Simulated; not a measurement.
# Si2OsIrNd, PBE: a self-consistent calculation at fixed positions

Program: an electronic-structure code (development build), plane waves with its own PAW datasets. The cell is a crystal's, with a point defect. It was generated, and needn't be a real material.

## Input

Lengths are in Å, energies in eV and positions fractional. Keys for the starting density, mixing and convergence are left out.

```yaml
crystal:
  lattice:
    - [-0.003651, 4.126453, 0.003964]
    - [4.117324, -0.003651, -0.003382]
    - [2.061023, 2.056493, -5.087628]
  atoms:
    - { symbol: Si, position: [0.371168, 0.357509, 0.237857] }
    - { symbol: Si, position: [0.59551, 0.609233, 0.777905] }
    - { symbol: Os, position: [0.794206, 0.219906, 0.511655] }
    - { symbol: Ir, position: [0.279297, 0.782349, 0.466351] }
    - { symbol: Nd, position: [0.955523, 0.977256, 0.01394] }
kpoints:
  mp_grid: { grid: [5, 5, 4], shift: [0.0, 0.0, 0.0] }
magnetization:
  spin_polarized: false
scf:
  occupations: { method: fermi_dirac }
  lower_state_search: "off"
hamiltonian:
  pseudopotentials: { kind: paw }
  xc: pbe
basis:
  ecutwfc: 420
```

## Result

- Free energy: -31924.3341 eV per cell, -6384.8668 eV per atom (its zero depends on the PAW datasets)
- Energy extrapolated to zero smearing: -31924.0622 eV per cell
- Valence electrons: 55
- k-points at the start of the run: 51
- Spin: not polarised

Electrons near each atom are the smooth valence density's integral over a sphere (radii in Å: Si 1.40, Os 1.40, Ir 1.40, Nd 1.40). The spheres may overlap, only waves up to 11 Å⁻¹ are summed, and the values aren't ionic charges.

| Atom | Electrons |
|---|---|
| Si 1 | 4.24 |
| Si 2 | 3.78 |
| Os 3 | 15.02 |
| Ir 4 | 16.20 |
| Nd 5 | 11.58 |

Long-wave Fourier components of the smooth valence density, as its integral over the cell times exp(-iG·r), in electrons:

| h k l | d, Å | Re | Im |
|---|---|---|---|
| 0 0 1 | 5.088 | -15.7 | -2.95 |
| 1 0 0 | 3.827 | 6.22 | 0.93 |
| 1 0 1 | 3.821 | 1.40 | 3.10 |
| 0 1 1 | 3.819 | 4.35 | -0.67 |
| 0 1 0 | 3.814 | 10.4 | 1.80 |
| 1 -1 0 | 2.917 | -9.35 | 4.70 |
| 1 1 1 | 2.912 | -10.4 | 5.58 |
| 1 0 -1 | 2.623 | 7.50 | 2.35 |
| 0 1 2 | 2.620 | 4.47 | 0.44 |
| 1 0 2 | 2.618 | 11.4 | -0.67 |
| 0 1 -1 | 2.616 | 0.52 | 1.02 |
| 0 0 2 | 2.544 | 18.6 | 1.56 |
| 1 -1 -1 | 2.534 | 20.0 | -3.30 |
| 1 -1 1 | 2.528 | 19.3 | -1.70 |

This state isn't known to be the ground state.
